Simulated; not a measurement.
# Yb2B2N2, r2SCAN: a self-consistent calculation at fixed positions

Program: an electronic-structure code (development build), plane waves with its own PAW datasets. The cell is a known structure type with other elements put in, at an estimated volume. It was generated, and needn't be a real material.

## Input

Lengths are in Å, energies in eV and positions fractional. Keys for the starting density, mixing and convergence are left out.

```yaml
crystal:
  lattice:
    - [3.58909657, 0.0, 0.0]
    - [1.79454829, -5.92024199, 0.0]
    - [0.0, 0.0, -3.32910697]
  atoms:
    - { symbol: Yb, position: [0.1386, 0.7228, 0.75], spin: 1.0 }
    - { symbol: Yb, position: [0.8614, 0.2772, 0.25], spin: -1.0 }
    - { symbol: B, position: [0.4624, 0.0752, 0.75], spin: 0.0 }
    - { symbol: B, position: [0.5376, 0.9248, 0.25], spin: 0.0 }
    - { symbol: "N", position: [0.3357, 0.3286, 0.75], spin: 0.0 }
    - { symbol: "N", position: [0.6643, 0.6714, 0.25], spin: 0.0 }
kpoints:
  mp_grid: { grid: [5, 3, 5], shift: [0.5, 0.0, 0.0] }
magnetization:
  spin_polarized: true
scf:
  occupations: { method: fermi_dirac }
hamiltonian:
  pseudopotentials: { kind: paw }
  xc: r2scan
basis:
  ecutwfc: 500
```

## Result

- Free energy: -28701.9402 eV per cell, -4783.6567 eV per atom (its zero depends on the PAW datasets)
- Energy extrapolated to zero smearing: -28701.8651 eV per cell
- Valence electrons: 64
- k-points at the start of the run: 24
- Spin: collinear
- Total spin moment of the cell: about 0.0 μB

Electrons near each atom are the smooth valence density's integral over a sphere (radii in Å: Yb 1.40, B 1.15, N 1.02). The spheres may overlap, only waves up to 11 Å⁻¹ are summed, and the values aren't ionic charges. The spin moments are the program's own, from other spheres that don't overlap.

| Atom | Electrons | Spin moment, μB |
|---|---|---|
| Yb 1 | 22.19 | 0.40 |
| Yb 2 | 22.19 | -0.40 |
| B 3 | 3.39 | 0.00 |
| B 4 | 3.39 | 0.00 |
| N 5 | 5.05 | -0.01 |
| N 6 | 5.05 | 0.01 |

Long-wave Fourier components of the smooth valence density, as its integral over the cell times exp(-iG·r), in electrons:

| h k l | d, Å | Re | Im |
|---|---|---|---|
| 0 1 0 | 5.920 | -7.24 | 0.00 |
| 1 0 0 | 3.435 | 15.7 | 0.00 |
| 1 1 0 | 3.435 | 15.7 | 0.00 |
| 0 2 0 | 2.960 | -32.6 | 0.00 |
| 0 1 1 | 2.902 | -24.7 | 0.00 |
| 0 1 -1 | 2.902 | 24.7 | 0.00 |
| 1 2 0 | 2.655 | -21.6 | 0.00 |
| 1 -1 0 | 2.655 | -21.6 | 0.00 |
| 1 0 1 | 2.390 | 26.6 | 0.00 |
| 1 0 -1 | 2.390 | -26.6 | 0.00 |
| 1 1 1 | 2.390 | -26.6 | 0.00 |
| 1 1 -1 | 2.390 | 26.6 | 0.00 |
| 0 2 1 | 2.212 | 5.67 | 0.00 |
| 0 2 -1 | 2.212 | -5.67 | 0.00 |

This state isn't known to be the ground state.
